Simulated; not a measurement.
# Si2CaSb2, a composed functional: a self-consistent calculation at fixed positions

Program: an electronic-structure code (development build), plane waves with its own PAW datasets. The cell is a known structure type with other elements put in, then strained and with its atoms displaced. It was generated, and needn't be a real material.

## Input

Lengths are in Å, energies in eV and positions fractional. Keys for the starting density, mixing and convergence are left out.

```yaml
crystal:
  lattice:
    - [0.025941, 4.420448, 0.028307]
    - [4.418975, 0.025941, -0.056773]
    - [2.292721, 2.18816, -5.572704]
  atoms:
    - { symbol: Si, position: [0.371474, 0.408902, 0.181303] }
    - { symbol: Si, position: [0.586629, 0.598344, 0.812737] }
    - { symbol: Ca, position: [0.95987, 0.970982, 0.979705] }
    - { symbol: Sb, position: [0.694917, 0.200851, 0.513816] }
    - { symbol: Sb, position: [0.223494, 0.746891, 0.510363] }
kpoints:
  mp_grid: { grid: [4, 5, 3], shift: [0.5, 0.0, 0.5] }
magnetization:
  spin_polarized: false
scf:
  occupations: { method: cold, width: 0.0444 }
  lower_state_search: "off"
hamiltonian:
  pseudopotentials: { kind: paw }
  xc: { exchange: { pbe: 0.53, rpbe: 0.47 }, correlation: pbe }
basis:
  ecutwfc: 420
```

## Result

- Free energy: -16068.7838 eV per cell, -3213.7568 eV per atom (its zero depends on the PAW datasets)
- Energy extrapolated to zero smearing: -16068.7836 eV per cell
- Valence electrons: 48
- k-points at the start of the run: 30
- Spin: not polarised

Electrons near each atom are the smooth valence density's integral over a sphere (radii in Å: Si 1.40, Ca 1.40, Sb 1.40). The spheres may overlap, only waves up to 11 Å⁻¹ are summed, and the values aren't ionic charges.

| Atom | Electrons |
|---|---|
| Si 1 | 3.54 |
| Si 2 | 3.68 |
| Ca 3 | 8.45 |
| Sb 4 | 13.20 |
| Sb 5 | 13.18 |

Long-wave Fourier components of the smooth valence density, as its integral over the cell times exp(-iG·r), in electrons:

| h k l | d, Å | Re | Im |
|---|---|---|---|
| 0 0 1 | 5.557 | -14.6 | 2.98 |
| 0 1 1 | 4.142 | 0.15 | 1.93 |
| 1 0 0 | 4.125 | 1.61 | 0.82 |
| 1 0 1 | 4.089 | 4.52 | 2.36 |
| 0 1 0 | 4.070 | 6.53 | 1.86 |
| 1 1 1 | 3.143 | -9.54 | -2.66 |
| 1 -1 0 | 3.106 | -10.1 | -0.91 |
| 0 1 2 | 2.875 | 7.13 | 2.33 |
| 1 0 -1 | 2.857 | 7.31 | 1.25 |
| 1 0 2 | 2.821 | 3.51 | 2.48 |
| 0 1 -1 | 2.804 | 2.93 | -0.34 |
| 0 0 2 | 2.778 | 20.5 | -1.22 |
| 1 1 2 | 2.747 | 20.3 | 7.67 |
| 1 -1 -1 | 2.743 | 21.8 | 2.49 |

This state isn't known to be the ground state.
